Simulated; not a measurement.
# N6Bi2Pd2, r2SCAN: a self-consistent calculation at fixed positions

Program: an electronic-structure code (development build), plane waves with its own PAW datasets. The cell is a known structure type with other elements put in, at an estimated volume. It was generated, and needn't be a real material.

## Input

Lengths are in Å, energies in eV and positions fractional. Keys for the starting density, mixing and convergence are left out.

```yaml
crystal:
  lattice:
    - [5.5897901, 0.0, 0.0]
    - [-2.79489555, 4.84090071, 0.0]
    - [0.0, -3.22726446, 5.32389574]
  atoms:
    - { symbol: "N", position: [0.5375, 0.479, 0.7815] }
    - { symbol: "N", position: [0.3025, 0.84, 0.7815] }
    - { symbol: "N", position: [0.9415, 0.244, 0.7815] }
    - { symbol: "N", position: [0.4625, 0.521, 0.2185] }
    - { symbol: "N", position: [0.6975, 0.16, 0.2185] }
    - { symbol: "N", position: [0.0585, 0.756, 0.2185] }
    - { symbol: Bi, position: [0.3404, 0.6808, 0.0212] }
    - { symbol: Bi, position: [0.6596, 0.3192, 0.9788] }
    - { symbol: Pd, position: [0.1312, 0.2624, 0.3936] }
    - { symbol: Pd, position: [0.8688, 0.7376, 0.6064] }
kpoints:
  mp_grid: { grid: [4, 4, 4], shift: [0.0, 0.0, 0.0] }
magnetization:
  spin_polarized: false
scf:
  occupations: { method: gaussian, width: 0.0188 }
  lower_state_search: "off"
hamiltonian:
  pseudopotentials: { kind: paw }
  xc: r2scan
basis:
  ecutwfc: 500
```

## Result

- Free energy: -41083.8348 eV per cell, -4108.3835 eV per atom (its zero depends on the PAW datasets)
- Energy extrapolated to zero smearing: -41083.8347 eV per cell
- Valence electrons: 96
- k-points at the start of the run: 14
- Spin: not polarised

Electrons near each atom are the smooth valence density's integral over a sphere (radii in Å: N 1.02, Bi 1.40, Pd 1.40). The spheres may overlap, only waves up to 11 Å⁻¹ are summed, and the values aren't ionic charges.

| Atom | Electrons |
|---|---|
| N 1 | 4.75 |
| N 2 | 4.75 |
| N 3 | 4.75 |
| N 4 | 4.75 |
| N 5 | 4.75 |
| N 6 | 4.75 |
| Bi 7 | 13.46 |
| Bi 8 | 13.46 |
| Pd 9 | 16.79 |
| Pd 10 | 16.79 |

Long-wave Fourier components of the smooth valence density, as its integral over the cell times exp(-iG·r), in electrons:

| h k l | d, Å | Re | Im |
|---|---|---|---|
| 0 0 1 | 5.324 | 4.29 | 0.00 |
| 0 1 -1 | 4.633 | 5.06 | 0.00 |
| 1 0 0 | 4.633 | 5.06 | 0.00 |
| 1 -1 0 | 4.633 | 5.06 | 0.00 |
| 0 1 0 | 4.140 | -14.1 | 0.00 |
| 1 0 -1 | 4.140 | -14.1 | 0.00 |
| 1 -1 1 | 4.140 | -14.1 | 0.00 |
| 0 1 -2 | 3.080 | -31.6 | 0.00 |
| 1 0 1 | 3.080 | -31.6 | 0.00 |
| 1 -1 -1 | 3.080 | -31.6 | 0.00 |
| 1 1 -1 | 2.795 | 27.6 | 0.00 |
| 1 -2 1 | 2.795 | 27.6 | 0.00 |
| 2 -1 0 | 2.795 | 27.6 | 0.00 |
| 0 1 1 | 2.666 | -14.5 | 0.00 |

This state isn't known to be the ground state.
